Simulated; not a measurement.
# Sr2F2Zn2P2, a composed functional: a self-consistent calculation at fixed positions

Program: an electronic-structure code (development build), plane waves with its own PAW datasets. The cell is a known structure type with other elements put in, at an estimated volume, with no exact symmetry. It was generated, and needn't be a real material.

## Input

Lengths are in Å, energies in eV and positions fractional. Keys for the starting density, mixing and convergence are left out.

```yaml
crystal:
  lattice:
    - [4.09260815, 0.05758843, -0.03227648]
    - [0.05758843, 4.00555106, 0.02402945]
    - [-0.07214486, 0.05371121, 8.75705786]
  atoms:
    - { symbol: Sr, position: [0.242471, 0.242661, 0.351989] }
    - { symbol: Sr, position: [0.75128, 0.748559, 0.658711] }
    - { symbol: F, position: [0.250197, 0.758844, 0.500735] }
    - { symbol: F, position: [0.749198, 0.243075, 0.498031] }
    - { symbol: Zn, position: [0.250784, 0.754247, 0.997519] }
    - { symbol: Zn, position: [0.741517, 0.257818, 0.999252] }
    - { symbol: P, position: [0.748572, 0.744913, 0.162565] }
    - { symbol: P, position: [0.24222, 0.264618, 0.834355] }
kpoints:
  mp_grid: { grid: [5, 5, 2], shift: [0.5, 0.5, 0.5] }
magnetization:
  spin_polarized: false
scf:
  occupations: { method: fermi_dirac }
  lower_state_search: "off"
hamiltonian:
  pseudopotentials: { kind: paw }
  xc: { exchange: { pbe: 0.32, b88: 0.68 }, correlation: lyp }
basis:
  ecutwfc: 420
```

## Result

- Free energy: -16903.8517 eV per cell, -2112.9815 eV per atom (its zero depends on the PAW datasets)
- Energy extrapolated to zero smearing: -16903.8517 eV per cell
- Valence electrons: 68
- k-points at the start of the run: 25
- Spin: not polarised

Electrons near each atom are the smooth valence density's integral over a sphere (radii in Å: Sr 1.40, F 0.96, Zn 1.40, P 1.39). The spheres may overlap, only waves up to 11 Å⁻¹ are summed, and the values aren't ionic charges.

| Atom | Electrons |
|---|---|
| Sr 1 | 8.12 |
| Sr 2 | 8.08 |
| F 3 | 6.76 |
| F 4 | 6.75 |
| Zn 5 | 11.37 |
| Zn 6 | 11.37 |
| P 7 | 4.62 |
| P 8 | 4.64 |

Long-wave Fourier components of the smooth valence density, as its integral over the cell times exp(-iG·r), in electrons:

| h k l | d, Å | Re | Im |
|---|---|---|---|
| 0 0 1 | 8.756 | 3.63 | 0.56 |
| 0 0 2 | 4.378 | 24.8 | 0.75 |
| 1 0 0 | 4.091 | -0.13 | -0.01 |
| 0 1 0 | 4.004 | 0.25 | 0.01 |
| 1 0 -1 | 3.730 | 3.93 | 0.40 |
| 1 0 1 | 3.683 | -5.18 | 0.31 |
| 0 1 1 | 3.659 | -6.07 | -0.02 |
| 0 1 -1 | 3.624 | 3.84 | 0.77 |
| 1 0 -2 | 3.014 | -12.7 | -0.80 |
| 0 1 2 | 2.973 | 12.3 | -0.36 |
| 1 0 2 | 2.965 | 11.1 | -0.26 |
| 0 1 -2 | 2.937 | -11.2 | -0.66 |
| 0 0 3 | 2.919 | 11.0 | -0.62 |
| 1 1 0 | 2.903 | 15.1 | -0.69 |

This state isn't known to be the ground state.
